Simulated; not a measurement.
# Li6Ag4Ge5Mg, r2SCAN: a self-consistent calculation at fixed positions

Program: an electronic-structure code (development build), plane waves with its own PAW datasets. The cell is a crystal's, with a point defect. It was generated, and needn't be a real material.

## Input

Lengths are in Å, energies in eV and positions fractional. Keys for the starting density, mixing and convergence are left out.

```yaml
crystal:
  lattice:
    - [6.077862, -0.010633, -0.039606]
    - [-0.010633, 6.010964, 0.031831]
    - [-0.039889, 0.032058, 6.063898]
  atoms:
    - { symbol: Li, position: [0.726758, 0.272371, 0.232377] }
    - { symbol: Li, position: [0.253624, 0.764227, 0.73991] }
    - { symbol: Ag, position: [0.015695, 0.992758, 0.022641] }
    - { symbol: Ag, position: [0.525612, 0.965071, 0.512271] }
    - { symbol: Ag, position: [0.519885, 0.476288, 0.030371] }
    - { symbol: Ag, position: [0.004233, 0.500294, 0.484851] }
    - { symbol: Ge, position: [0.240308, 0.252124, 0.28317] }
    - { symbol: Ge, position: [0.248716, 0.229438, 0.755893] }
    - { symbol: Ge, position: [0.777599, 0.748742, 0.761736] }
    - { symbol: Ge, position: [0.751113, 0.751701, 0.246117] }
    - { symbol: Li, position: [0.988552, 0.020366, 0.485386] }
    - { symbol: Li, position: [0.509718, 0.987985, 0.003487] }
    - { symbol: Li, position: [0.501502, 0.537961, 0.492276] }
    - { symbol: Li, position: [0.019582, 0.502521, 0.003374] }
    - { symbol: Mg, position: [0.262709, 0.777667, 0.230067] }
    - { symbol: Ge, position: [0.728086, 0.243799, 0.743157] }
kpoints:
  mp_grid: { grid: [3, 3, 3], shift: [0.0, 0.0, 0.5] }
magnetization:
  spin_polarized: false
scf:
  occupations: { method: fermi_dirac, width: 0.0735 }
  lower_state_search: "off"
hamiltonian:
  pseudopotentials: { kind: paw }
  xc: r2scan
basis:
  ecutwfc: 500
```

## Result

- Free energy: -55086.9701 eV per cell, -3442.9356 eV per atom (its zero depends on the PAW datasets)
- Energy extrapolated to zero smearing: -55086.9504 eV per cell
- Valence electrons: 174
- k-points at the start of the run: 14
- Spin: not polarised

Electrons near each atom are the smooth valence density's integral over a sphere (radii in Å: Li 1.40, Ag 1.40, Ge 1.40, Mg 1.40). The spheres may overlap, only waves up to 11 Å⁻¹ are summed, and the values aren't ionic charges.

| Atom | Electrons |
|---|---|
| Li 1 | 3.27 |
| Li 2 | 2.97 |
| Ag 3 | 18.49 |
| Ag 4 | 18.49 |
| Ag 5 | 18.40 |
| Ag 6 | 18.40 |
| Ge 7 | 13.18 |
| Ge 8 | 12.99 |
| Ge 9 | 13.09 |
| Ge 10 | 13.29 |
| Li 11 | 3.17 |
| Li 12 | 3.13 |
| Li 13 | 3.10 |
| Li 14 | 3.02 |
| Mg 15 | 9.38 |
| Ge 16 | 13.06 |

Long-wave Fourier components of the smooth valence density, as its integral over the cell times exp(-iG·r), in electrons:

| h k l | d, Å | Re | Im |
|---|---|---|---|
| 1 0 0 | 6.077 | 0.49 | 6.07 |
| 0 0 1 | 6.063 | -0.55 | -2.54 |
| 0 1 0 | 6.011 | 3.19 | -1.08 |
| 1 0 -1 | 4.321 | 14.5 | 1.28 |
| 0 1 1 | 4.291 | 15.3 | 3.41 |
| 1 -1 0 | 4.281 | 21.8 | -4.03 |
| 1 1 0 | 4.266 | -21.8 | -1.65 |
| 1 0 1 | 4.265 | -14.5 | -1.39 |
| 0 1 -1 | 4.246 | -13.7 | -4.97 |
| 1 -1 -1 | 3.525 | 41.9 | -4.52 |
| 1 1 -1 | 3.492 | 52.5 | 2.23 |
| 1 1 1 | 3.486 | 44.4 | -0.62 |
| 1 -1 1 | 3.470 | 46.6 | -19.5 |
| 2 0 0 | 3.039 | -1.49 | -10.7 |

This state isn't known to be the ground state.
